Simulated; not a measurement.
# LaSi2Cu2, PBE +U: a self-consistent calculation at fixed positions

Program: an electronic-structure code (development build), plane waves with its own PAW datasets. The cell is a crystal's, with a point defect. It was generated, and needn't be a real material.

## Input

Lengths are in Å, energies in eV and positions fractional. Keys for the starting density, mixing and convergence are left out.

```yaml
crystal:
  lattice:
    - [0.033036, 4.069622, 0.063694]
    - [3.988882, 0.033036, 0.035102]
    - [1.968453, 1.974202, -4.756262]
  atoms:
    - { symbol: La, position: [0.991537, 0.023315, 0.986395] }
    - { symbol: Si, position: [0.742704, 0.273709, 0.529764] }
    - { symbol: Cu, position: [0.191349, 0.759974, 0.516253], spin: 1, spin_axis: [-0.09169, -0.10947, -0.98975] }
    - { symbol: Si, position: [0.416693, 0.374181, 0.226916] }
    - { symbol: Cu, position: [0.611573, 0.654603, 0.755329], spin: 1, spin_axis: [-0.83889, 0.15428, -0.52198] }
kpoints:
  mp_grid: { grid: [5, 5, 4], shift: [0.5, 0.0, 0.5] }
magnetization:
  noncollinear: true
  spin_orbit: false
scf:
  occupations: { method: methfessel_paxton, width: 0.0437 }
hamiltonian:
  pseudopotentials: { kind: paw }
  xc: pbe
  hubbard:
    projectors: all-electron-ortho-atomic
    sites: [{ species: Cu, l: d, u_eff: 3.71 }]
basis:
  ecutwfc: 420
```

## Result

- Free energy: -20772.4222 eV per cell, -4154.4844 eV per atom (its zero depends on the PAW datasets)
- Energy extrapolated to zero smearing: -20772.4223 eV per cell
- Valence electrons: 57
- k-points at the start of the run: 100
- Spin: spinor wavefunctions, with every site's spin moment under 0.01 μB

Electrons near each atom are the smooth valence density's integral over a sphere (radii in Å: La 1.40, Si 1.40, Cu 1.40). The spheres may overlap, only waves up to 11 Å⁻¹ are summed, and the values aren't ionic charges.

| Atom | Electrons |
|---|---|
| La 1 | 8.39 |
| Si 2 | 3.67 |
| Cu 3 | 18.94 |
| Si 4 | 3.64 |
| Cu 5 | 19.26 |

Eigenvalues of the Hubbard occupation matrices (spin and orbital together):

- Cu 3 3d: 0.96 0.96 0.97 0.97 0.98 0.98 0.98 0.98 0.98 0.98
- Cu 5 3d: 0.96 0.96 0.97 0.97 0.97 0.97 0.98 0.98 0.98 0.98

Long-wave Fourier components of the smooth valence density, as its integral over the cell times exp(-iG·r), in electrons:

| h k l | d, Å | Re | Im |
|---|---|---|---|
| 0 0 1 | 4.803 | -11.2 | 17.4 |
| 1 0 0 | 3.789 | -2.50 | -3.38 |
| 0 1 0 | 3.706 | -4.00 | 25.2 |
| 1 0 1 | 3.704 | -10.7 | 3.98 |
| 0 1 1 | 3.661 | -11.4 | -21.8 |
| 1 1 1 | 2.871 | 3.82 | -4.69 |
| 1 -1 0 | 2.825 | 4.19 | -1.90 |
| 1 0 -1 | 2.555 | 5.49 | 21.2 |
| 0 1 -1 | 2.518 | 14.3 | -5.96 |
| 1 1 0 | 2.503 | 14.7 | -8.97 |
| 1 0 2 | 2.478 | 14.8 | -20.8 |
| 0 1 2 | 2.476 | 12.8 | 1.46 |
| 1 -1 -1 | 2.446 | 18.4 | -4.90 |
| 1 1 2 | 2.427 | 18.1 | 13.7 |

This state isn't known to be the ground state.
